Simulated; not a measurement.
# S3Nb3FeO3Ba, a composed functional: a self-consistent calculation at fixed positions

Program: an electronic-structure code (development build), plane waves with its own PAW datasets. The cell is a stack of two films. It was generated, and needn't be a real material.

## Input

Lengths are in Å, energies in eV and positions fractional. Keys for the starting density, mixing and convergence are left out.

```yaml
crystal:
  lattice:
    - [3.645325, -0.012524, -0.011405]
    - [0.012269, -3.585829, -0.022025]
    - [-0.039929, 0.078712, 12.929774]
  atoms:
    - { symbol: S, position: [0.953099, 0.587536, 0.059115] }
    - { symbol: S, position: [0.443098, 0.670913, 0.234859] }
    - { symbol: S, position: [0.962855, 0.613229, 0.418905] }
    - { symbol: Nb, position: [0.488998, 0.132581, 0.112888] }
    - { symbol: Nb, position: [0.023708, 0.180979, 0.299203] }
    - { symbol: Nb, position: [0.47787, 0.12071, 0.490251] }
    - { symbol: Fe, position: [0.553832, 0.922023, 0.863356] }
    - { symbol: O, position: [0.547919, 0.42582, 0.860034] }
    - { symbol: O, position: [0.061533, 0.949223, 0.875308] }
    - { symbol: O, position: [0.584755, 0.928662, 0.682757] }
    - { symbol: Ba, position: [0.003049, 0.403518, 0.680678] }
kpoints:
  mp_grid: { grid: [5, 5, 2], shift: [0.0, 0.5, 0.0] }
magnetization:
  spin_polarized: false
scf:
  occupations: { method: fermi_dirac }
  lower_state_search: "off"
hamiltonian:
  pseudopotentials: { kind: paw }
  xc: { exchange: pbe, correlation: pbe }
basis:
  ecutwfc: 420
```

## Result

- Free energy: -28495.8112 eV per cell, -2590.5283 eV per atom (its zero depends on the PAW datasets)
- Energy extrapolated to zero smearing: -28495.6487 eV per cell
- Valence electrons: 101
- k-points at the start of the run: 26
- Spin: not polarised

Electrons near each atom are the smooth valence density's integral over a sphere (radii in Å: S 1.32, Nb 1.40, Fe 1.40, O 0.95, Ba 1.40). The spheres may overlap, only waves up to 11 Å⁻¹ are summed, and the values aren't ionic charges.

| Atom | Electrons |
|---|---|
| S 1 | 5.38 |
| S 2 | 5.75 |
| S 3 | 5.72 |
| Nb 4 | 11.45 |
| Nb 5 | 11.64 |
| Nb 6 | 11.18 |
| Fe 7 | 17.02 |
| O 8 | 5.66 |
| O 9 | 5.62 |
| O 10 | 5.64 |
| Ba 11 | 7.60 |

Long-wave Fourier components of the smooth valence density, as its integral over the cell times exp(-iG·r), in electrons:

| h k l | d, Å | Re | Im |
|---|---|---|---|
| 0 0 1 | 12.929 | 5.93 | 3.14 |
| 0 0 2 | 6.464 | -6.94 | 12.4 |
| 0 0 3 | 4.310 | -14.8 | 2.55 |
| 1 0 0 | 3.645 | -16.1 | 3.84 |
| 0 1 0 | 3.586 | 19.4 | -7.31 |
| 1 0 -1 | 3.514 | -1.00 | 12.8 |
| 1 0 1 | 3.503 | -15.1 | -7.88 |
| 0 1 -1 | 3.466 | 13.8 | 1.26 |
| 0 1 1 | 3.444 | -6.00 | 12.3 |
| 0 0 4 | 3.232 | -17.5 | -2.66 |
| 1 0 -2 | 3.184 | -3.56 | -1.02 |
| 1 0 2 | 3.167 | -6.64 | -0.07 |
| 0 1 -2 | 3.152 | 6.06 | -8.48 |
| 0 1 2 | 3.119 | -5.49 | 6.25 |

This state isn't known to be the ground state.
